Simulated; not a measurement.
# Pd2SnTm, r2SCAN: a self-consistent calculation at fixed positions

Program: an electronic-structure code (development build), plane waves with its own PAW datasets. The cell matches entry 1538600 of the Crystallography Open Database, at 1.028 times its volume per atom.

## Input

Lengths are in Å, energies in eV and positions fractional. Keys for the starting density, mixing and convergence are left out.

```yaml
crystal:
  lattice:
    - [0.0, 3.36537982, 3.36537982]
    - [3.36537982, 0.0, 3.36537982]
    - [3.36537982, 3.36537982, 0.0]
  atoms:
    - { symbol: Pd, position: [0.25, 0.25, 0.25], spin: 1.0 }
    - { symbol: Pd, position: [0.75, 0.75, 0.75], spin: 1.0 }
    - { symbol: Sn, position: [0.0, 0.0, 0.0] }
    - { symbol: Tm, position: [0.5, 0.5, 0.5], spin: 2.0 }
kpoints:
  mp_grid: { grid: [5, 5, 5], shift: [0.0, 0.0, 0.0] }
magnetization:
  spin_polarized: true
scf:
  occupations: { method: fermi_dirac }
hamiltonian:
  pseudopotentials: { kind: paw }
  xc: r2scan
basis:
  ecutwfc: 500
```

## Result

- Free energy: -32936.4582 eV per cell, -8234.1146 eV per atom (its zero depends on the PAW datasets)
- Energy extrapolated to zero smearing: -32936.4027 eV per cell
- Valence electrons: 73
- k-points at the start of the run: 63 (the crystal's symmetry wasn't imposed)
- Spin: collinear
- Total spin moment of the cell: about 1.7 μB

Electrons near each atom are the smooth valence density's integral over a sphere (radii in Å: Pd 1.40, Sn 1.40, Tm 1.40). The spheres may overlap, only waves up to 11 Å⁻¹ are summed, and the values aren't ionic charges. The spin moments are the program's own, from other spheres that don't overlap.

| Atom | Electrons | Spin moment, μB |
|---|---|---|
| Pd 1 | 17.36 | 0.00 |
| Pd 2 | 17.36 | 0.00 |
| Sn 3 | 12.30 | 0.00 |
| Tm 4 | 20.83 | 1.68 |

Long-wave Fourier components of the smooth valence density, as its integral over the cell times exp(-iG·r), in electrons:

| h k l | d, Å | Re | Im |
|---|---|---|---|
| 0 0 1 | 3.886 | -7.95 | 0.00 |
| 0 1 0 | 3.886 | -7.95 | 0.00 |
| 1 0 0 | 3.886 | -7.95 | 0.00 |
| 1 1 1 | 3.886 | -7.95 | 0.00 |
| 0 1 1 | 3.365 | 0.18 | 0.00 |
| 1 0 1 | 3.365 | 0.19 | 0.00 |
| 1 1 0 | 3.365 | 0.19 | 0.00 |
| 0 1 -1 | 2.380 | 38.5 | 0.00 |
| 1 0 -1 | 2.380 | 38.5 | 0.00 |
| 1 1 2 | 2.380 | 38.5 | 0.00 |
| 1 2 1 | 2.380 | 38.5 | 0.00 |
| 1 -1 0 | 2.380 | 38.5 | 0.00 |
| 2 1 1 | 2.380 | 38.5 | 0.00 |
| 0 1 2 | 2.029 | -6.41 | 0.00 |

This state isn't known to be the ground state. An open f shell has many self-consistent states, and a run often ends in a higher one.
